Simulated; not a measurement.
# Ni4Th2, PBE: a self-consistent calculation at fixed positions

Program: an electronic-structure code (development build), plane waves with its own PAW datasets. The cell is a known structure type with other elements put in, at an estimated volume. It was generated, and needn't be a real material.

## Input

Lengths are in Å, energies in eV and positions fractional. Keys for the starting density, mixing and convergence are left out.

```yaml
crystal:
  lattice:
    - [0.0, 3.829734, 3.829734]
    - [3.829734, 0.0, 3.829734]
    - [3.829734, 3.829734, 0.0]
  atoms:
    - { symbol: Ni, position: [0.625, 0.625, 0.625] }
    - { symbol: Ni, position: [0.125, 0.625, 0.625] }
    - { symbol: Ni, position: [0.625, 0.625, 0.125] }
    - { symbol: Ni, position: [0.625, 0.125, 0.625] }
    - { symbol: Th, position: [0.0, 0.0, 0.0] }
    - { symbol: Th, position: [0.25, 0.25, 0.25] }
kpoints:
  mp_grid: { grid: [4, 4, 4], shift: [0.0, 0.0, 0.0] }
magnetization:
  spin_polarized: false
scf:
  occupations: { method: tetrahedron }
  lower_state_search: "off"
hamiltonian:
  pseudopotentials: { kind: paw }
  xc: pbe
basis:
  ecutwfc: 420
```

## Result

- Free energy: -49827.7724 eV per cell, -8304.6287 eV per atom (its zero depends on the PAW datasets)
- Valence electrons: 96
- k-points at the start of the run: 8
- Spin: not polarised

Electrons near each atom are the smooth valence density's integral over a sphere (radii in Å: Ni 1.38, Th 1.40). The spheres may overlap, only waves up to 11 Å⁻¹ are summed, and the values aren't ionic charges.

| Atom | Electrons |
|---|---|
| Ni 1 | 17.55 |
| Ni 2 | 17.55 |
| Ni 3 | 17.55 |
| Ni 4 | 17.55 |
| Th 5 | 8.60 |
| Th 6 | 8.60 |

Long-wave Fourier components of the smooth valence density, as the integral over the cell of the density times exp(-iG·r), in electrons:

| h k l | d, Å | Re | Im |
|---|---|---|---|
| 0 0 1 | 4.422 | -15.4 | 15.4 |
| 0 1 0 | 4.422 | -15.4 | 15.4 |
| 1 0 0 | 4.422 | -15.4 | 15.4 |
| 1 1 1 | 4.422 | -15.4 | -15.4 |
| 1 2 1 | 2.708 | 5.94 | 0.00 |
| 2 1 1 | 2.708 | 5.94 | 0.00 |
| 0 1 -1 | 2.708 | 5.94 | 0.00 |
| 1 0 -1 | 2.708 | 5.94 | 0.00 |
| 1 1 2 | 2.708 | 5.94 | 0.00 |
| 1 -1 0 | 2.708 | 5.94 | 0.00 |
| 0 1 2 | 2.309 | 18.4 | 18.4 |
| 0 2 1 | 2.309 | 18.4 | 18.4 |
| 1 0 2 | 2.309 | 18.4 | 18.4 |
| 1 1 -1 | 2.309 | 18.4 | -18.4 |

This state isn't known to be the ground state. Spin polarisation was switched off, and a magnetic state may lie much lower.
